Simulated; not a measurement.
# Al2K2F8Zr, a composed functional: a self-consistent calculation at fixed positions

Program: an electronic-structure code (development build), plane waves with its own PAW datasets. The cell is a known structure type with other elements put in, then strained and with its atoms displaced. It was generated, and needn't be a real material.

## Input

Lengths are in Å, energies in eV and positions fractional. Keys for the starting density, mixing and convergence are left out.

```yaml
crystal:
  lattice:
    - [5.492103, -0.006027, -0.007631]
    - [-2.751271, 4.774202, -0.026894]
    - [-2.757351, 1.548986, 6.903696]
  atoms:
    - { symbol: Al, position: [0.417672, 0.591618, 0.22299] }
    - { symbol: Al, position: [0.59054, 0.397688, 0.778222] }
    - { symbol: K, position: [0.207114, 0.807329, 0.61904] }
    - { symbol: K, position: [0.811882, 0.223093, 0.380099] }
    - { symbol: F, position: [0.324717, 0.657317, 0.990879] }
    - { symbol: F, position: [0.678254, 0.336922, 0.008525] }
    - { symbol: Zr, position: [0.011702, 0.013761, 0.988217] }
    - { symbol: F, position: [0.289631, 0.705129, 0.29767] }
    - { symbol: F, position: [0.269707, 0.259975, 0.292318] }
    - { symbol: F, position: [0.742025, 0.720986, 0.289982] }
    - { symbol: F, position: [0.721082, 0.269966, 0.711252] }
    - { symbol: F, position: [0.279954, 0.294887, 0.713186] }
    - { symbol: F, position: [0.7217, 0.737089, 0.706663] }
kpoints:
  mp_grid: { grid: [4, 4, 3], shift: [0.0, 0.0, 0.0] }
magnetization:
  spin_polarized: false
scf:
  occupations: { method: tetrahedron }
  lower_state_search: "off"
hamiltonian:
  pseudopotentials: { kind: paw }
  xc: { exchange: slater, correlation: none }
basis:
  ecutwfc: 420
```

## Result

- Free energy: -14071.8509 eV per cell, -1082.4501 eV per atom (its zero depends on the PAW datasets)
- Valence electrons: 92
- k-points at the start of the run: 26
- Spin: not polarised

Electrons near each atom are the smooth valence density's integral over a sphere (radii in Å: Al 1.40, K 1.40, F 0.96, Zr 1.40). The spheres may overlap, only waves up to 11 Å⁻¹ are summed, and the values aren't ionic charges.

| Atom | Electrons |
|---|---|
| Al 1 | 8.94 |
| Al 2 | 8.99 |
| K 3 | 7.85 |
| K 4 | 7.85 |
| F 5 | 6.75 |
| F 6 | 6.76 |
| Zr 7 | 9.90 |
| F 8 | 6.83 |
| F 9 | 6.79 |
| F 10 | 6.81 |
| F 11 | 6.81 |
| F 12 | 6.85 |
| F 13 | 6.77 |

Long-wave Fourier components of the smooth valence density, as its integral over the cell times exp(-iG·r), in electrons:

| h k l | d, Å | Re | Im |
|---|---|---|---|
| 0 0 1 | 6.910 | 2.78 | 0.84 |
| 0 1 0 | 4.662 | -3.41 | -1.30 |
| 1 -1 -1 | 4.639 | -2.65 | 0.00 |
| 1 0 0 | 4.626 | -1.31 | -0.64 |
| 1 0 -1 | 4.337 | 4.54 | 0.48 |
| 1 -1 0 | 4.336 | 5.38 | 1.09 |
| 0 1 1 | 4.313 | 4.06 | 0.54 |
| 0 1 -1 | 3.533 | -3.79 | -2.43 |
| 1 -1 -2 | 3.500 | -3.16 | -1.34 |
| 1 0 1 | 3.488 | -3.40 | -0.79 |
| 0 0 2 | 3.455 | -12.1 | 1.83 |
| 1 0 -2 | 3.139 | 9.69 | -2.43 |
| 1 -1 1 | 3.134 | 10.6 | 0.09 |
| 0 1 2 | 3.110 | 10.3 | -0.46 |

This state isn't known to be the ground state.
